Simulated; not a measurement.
# Ho2Tl2, PBE +U: a self-consistent calculation at fixed positions

Program: an electronic-structure code (development build), plane waves with its own PAW datasets. The cell matches entry 1523870 of the Crystallography Open Database, at 0.987 times its volume per atom.

## Input

Lengths are in Å, energies in eV and positions fractional. Keys for the starting density, mixing and convergence are left out.

```yaml
crystal:
  lattice:
    - [3.71846613, 0.0, 0.0]
    - [0.0, 3.71846613, 0.0]
    - [0.0, 0.0, 7.43693226]
  atoms:
    - { symbol: Ho, position: [0.0, 0.0, 0.0], spin: 4.0 }
    - { symbol: Ho, position: [0.0, 0.0, 0.5], spin: 4.0 }
    - { symbol: Tl, position: [0.5, 0.5, 0.25] }
    - { symbol: Tl, position: [0.5, 0.5, 0.75] }
kpoints:
  mp_grid: { grid: [5, 5, 3], shift: [0.5, 0.5, 0.5] }
magnetization:
  spin_polarized: true
scf:
  occupations: { method: gaussian, width: 0.0533 }
hamiltonian:
  pseudopotentials: { kind: paw }
  xc: pbe
  hubbard:
    projectors: atomic
    sites: [{ species: Ho, l: f, u: 6.64, j: 0.41 }]
basis:
  ecutwfc: 420
```

## Result

- Free energy: -45528.2595 eV per cell, -11382.0649 eV per atom (its zero depends on the PAW datasets)
- Energy extrapolated to zero smearing: -45528.2583 eV per cell
- Valence electrons: 68
- k-points at the start of the run: 38 (the crystal's symmetry wasn't imposed)
- Spin: collinear
- Total spin moment of the cell: about 6.3 μB

Electrons near each atom are the smooth valence density's integral over a sphere (radii in Å: Ho 1.40, Tl 1.40). The spheres may overlap, only waves up to 11 Å⁻¹ are summed, and the values aren't ionic charges. The spin moments are the program's own, from other spheres that don't overlap.

| Atom | Electrons | Spin moment, μB |
|---|---|---|
| Ho 1 | 19.07 | 3.06 |
| Ho 2 | 19.07 | 3.06 |
| Tl 3 | 11.46 | 0.02 |
| Tl 4 | 11.46 | 0.02 |

Long-wave Fourier components of the smooth valence density, as its integral over the cell times exp(-iG·r), in electrons:

| h k l | d, Å | Re | Im |
|---|---|---|---|
| 0 0 2 | 3.719 | 14.0 | 0.00 |
| 0 1 0 | 3.719 | 14.0 | 0.00 |
| 1 0 0 | 3.719 | 14.0 | 0.00 |
| 0 1 2 | 2.629 | 36.6 | 0.00 |
| 0 1 -2 | 2.629 | 36.6 | 0.00 |
| 1 0 2 | 2.629 | 36.6 | 0.00 |
| 1 0 -2 | 2.629 | 36.6 | 0.00 |
| 1 1 0 | 2.629 | 36.5 | 0.00 |
| 1 -1 0 | 2.629 | 36.5 | 0.00 |
| 1 1 2 | 2.147 | 12.3 | 0.00 |
| 1 1 -2 | 2.147 | 12.3 | 0.00 |
| 1 -1 2 | 2.147 | 12.3 | 0.00 |
| 1 -1 -2 | 2.147 | 12.3 | 0.00 |
| 0 0 4 | 1.859 | 23.8 | 0.00 |

This state isn't known to be the ground state. An open f shell has many self-consistent states, and a run often ends in a higher one.
